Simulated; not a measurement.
# Y2Te6, a composed functional: a self-consistent calculation at fixed positions

Program: an electronic-structure code (development build), plane waves with its own PAW datasets. The cell is a known structure type with other elements put in, at an estimated volume. It was generated, and needn't be a real material.

## Input

Lengths are in Å, energies in eV and positions fractional. Keys for the starting density, mixing and convergence are left out.

```yaml
crystal:
  lattice:
    - [4.337357, 0.0, 0.0]
    - [2.168678, -12.81524, 0.0]
    - [0.0, 0.0, -4.338878]
  atoms:
    - { symbol: "Y", position: [0.3298, 0.3404, 0.25] }
    - { symbol: "Y", position: [0.6702, 0.6596, 0.75] }
    - { symbol: Te, position: [0.20566, 0.58868, 0.25] }
    - { symbol: Te, position: [0.79434, 0.41132, 0.75] }
    - { symbol: Te, position: [0.92803, 0.14394, 0.25] }
    - { symbol: Te, position: [0.07197, 0.85606, 0.75] }
    - { symbol: Te, position: [0.42816, 0.14368, 0.75] }
    - { symbol: Te, position: [0.57184, 0.85632, 0.25] }
kpoints:
  mp_grid: { grid: [4, 2, 4], shift: [0.0, 0.5, 0.0] }
magnetization:
  spin_polarized: false
scf:
  occupations: { method: fermi_dirac }
  lower_state_search: "off"
hamiltonian:
  pseudopotentials: { kind: paw }
  xc: { exchange: r2scan, correlation: pbesol }
basis:
  ecutwfc: 500
```

## Result

- Free energy: -49768.0381 eV per cell, -6221.0048 eV per atom (its zero depends on the PAW datasets)
- Energy extrapolated to zero smearing: -49768.0315 eV per cell
- Valence electrons: 118
- k-points at the start of the run: 12
- Spin: not polarised

Electrons near each atom are the smooth valence density's integral over a sphere (radii in Å: Y 1.40, Te 1.40). The spheres may overlap, only waves up to 11 Å⁻¹ are summed, and the values aren't ionic charges.

| Atom | Electrons |
|---|---|
| Y 1 | 8.70 |
| Y 2 | 8.70 |
| Te 3 | 14.25 |
| Te 4 | 14.25 |
| Te 5 | 14.06 |
| Te 6 | 14.06 |
| Te 7 | 14.06 |
| Te 8 | 14.06 |

Long-wave Fourier components of the smooth valence density, as its integral over the cell times exp(-iG·r), in electrons:

| h k l | d, Å | Re | Im |
|---|---|---|---|
| 0 1 0 | 12.815 | 0.75 | 0.00 |
| 0 2 0 | 6.408 | -8.09 | 0.00 |
| 1 1 0 | 4.277 | -0.19 | 0.00 |
| 1 0 0 | 4.277 | -0.19 | 0.00 |
| 0 3 0 | 4.272 | -26.6 | 0.00 |
| 0 1 1 | 4.110 | 0.84 | 0.00 |
| 0 1 -1 | 4.110 | -0.84 | 0.00 |
| 1 2 0 | 3.868 | -3.84 | 0.00 |
| 1 -1 0 | 3.868 | -3.84 | 0.00 |
| 0 2 1 | 3.593 | -8.30 | 0.00 |
| 0 2 -1 | 3.593 | 8.30 | 0.00 |
| 1 3 0 | 3.311 | 13.3 | 0.00 |
| 1 -2 0 | 3.311 | 13.3 | 0.00 |
| 0 4 0 | 3.204 | -54.0 | 0.00 |

This state isn't known to be the ground state.
